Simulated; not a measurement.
# CeGePt4Li2, r2SCAN +U: a self-consistent calculation at fixed positions

Program: an electronic-structure code (development build), plane waves with its own PAW datasets. The cell is a known structure type with other elements put in, at an estimated volume. It was generated, and needn't be a real material.

## Input

Lengths are in Å, energies in eV and positions fractional. Keys for the starting density, mixing and convergence are left out.

```yaml
crystal:
  lattice:
    - [-3.07097556, 3.07097556, 3.61120146]
    - [3.07097556, -3.07097556, 3.61120146]
    - [3.07097556, 3.07097556, -3.61120146]
  atoms:
    - { symbol: Ce, position: [0.0, 0.0, 0.0], spin: 1.0 }
    - { symbol: Ge, position: [0.5, 0.5, 0.0] }
    - { symbol: Pt, position: [0.46722, 0.46722, 0.60724] }
    - { symbol: Pt, position: [0.53278, 0.14002, 0.0] }
    - { symbol: Pt, position: [0.85998, 0.85998, 0.39276] }
    - { symbol: Pt, position: [0.14002, 0.53278, 0.0] }
    - { symbol: Li, position: [0.75, 0.25, 0.5] }
    - { symbol: Li, position: [0.25, 0.75, 0.5] }
kpoints:
  mp_grid: { grid: [4, 4, 4], shift: [0.5, 0.5, 0.5] }
magnetization:
  spin_polarized: true
scf:
  occupations: { method: fermi_dirac, width: 0.0755 }
hamiltonian:
  pseudopotentials: { kind: paw }
  xc: r2scan
  hubbard: { projectors: atomic, sites: [{ species: Ce, l: f, u_eff: 5.75 }] }
basis:
  ecutwfc: 500
```

## Result

- Free energy: -61448.3512 eV per cell, -7681.0439 eV per atom (its zero depends on the PAW datasets)
- Energy extrapolated to zero smearing: -61448.3399 eV per cell
- Valence electrons: 104
- k-points at the start of the run: 32 (the crystal's symmetry wasn't imposed)
- Spin: collinear
- Total spin moment of the cell: about 1.0 μB

Electrons near each atom are the smooth valence density's integral over a sphere (radii in Å: Ce 1.40, Ge 1.40, Pt 1.40, Li 1.40). The spheres may overlap, only waves up to 11 Å⁻¹ are summed, and the values aren't ionic charges. The spin moments are the program's own, from other spheres that don't overlap.

| Atom | Electrons | Spin moment, μB |
|---|---|---|
| Ce 1 | 9.45 | 0.98 |
| Ge 2 | 15.54 | 0.00 |
| Pt 3 | 17.41 | -0.01 |
| Pt 4 | 17.41 | -0.01 |
| Pt 5 | 17.41 | -0.01 |
| Pt 6 | 17.41 | -0.01 |
| Li 7 | 3.77 | 0.00 |
| Li 8 | 3.77 | 0.00 |

Eigenvalues of the Hubbard occupation matrices (spin up; spin down):

- Ce 1 4f: 0.01 0.01 0.01 0.01 0.01 0.01 0.99; 0.01 0.01 0.01 0.01 0.01 0.01 0.02

Long-wave Fourier components of the smooth valence density, as its integral over the cell times exp(-iG·r), in electrons:

| h k l | d, Å | Re | Im |
|---|---|---|---|
| 0 1 0 | 4.679 | -13.9 | 0.00 |
| 0 1 -1 | 4.679 | -13.9 | 0.00 |
| 1 0 0 | 4.679 | -13.9 | 0.00 |
| 1 0 -1 | 4.679 | -13.9 | 0.00 |
| 0 0 1 | 4.343 | 20.3 | 0.00 |
| 1 -1 0 | 4.343 | 20.3 | 0.00 |
| 1 1 -1 | 3.611 | -11.2 | 0.00 |
| 1 -1 1 | 3.071 | -16.5 | 0.00 |
| 1 -1 -1 | 3.071 | -16.5 | 0.00 |
| 0 2 -1 | 2.777 | 14.8 | -31.9 |
| 1 1 0 | 2.777 | 14.8 | 31.9 |
| 1 1 -2 | 2.777 | 14.8 | 31.9 |
| 2 0 -1 | 2.777 | 14.8 | -31.9 |
| 0 1 1 | 2.567 | -0.43 | -18.9 |

This state isn't known to be the ground state. An open f shell has many self-consistent states, and a run often ends in a higher one.
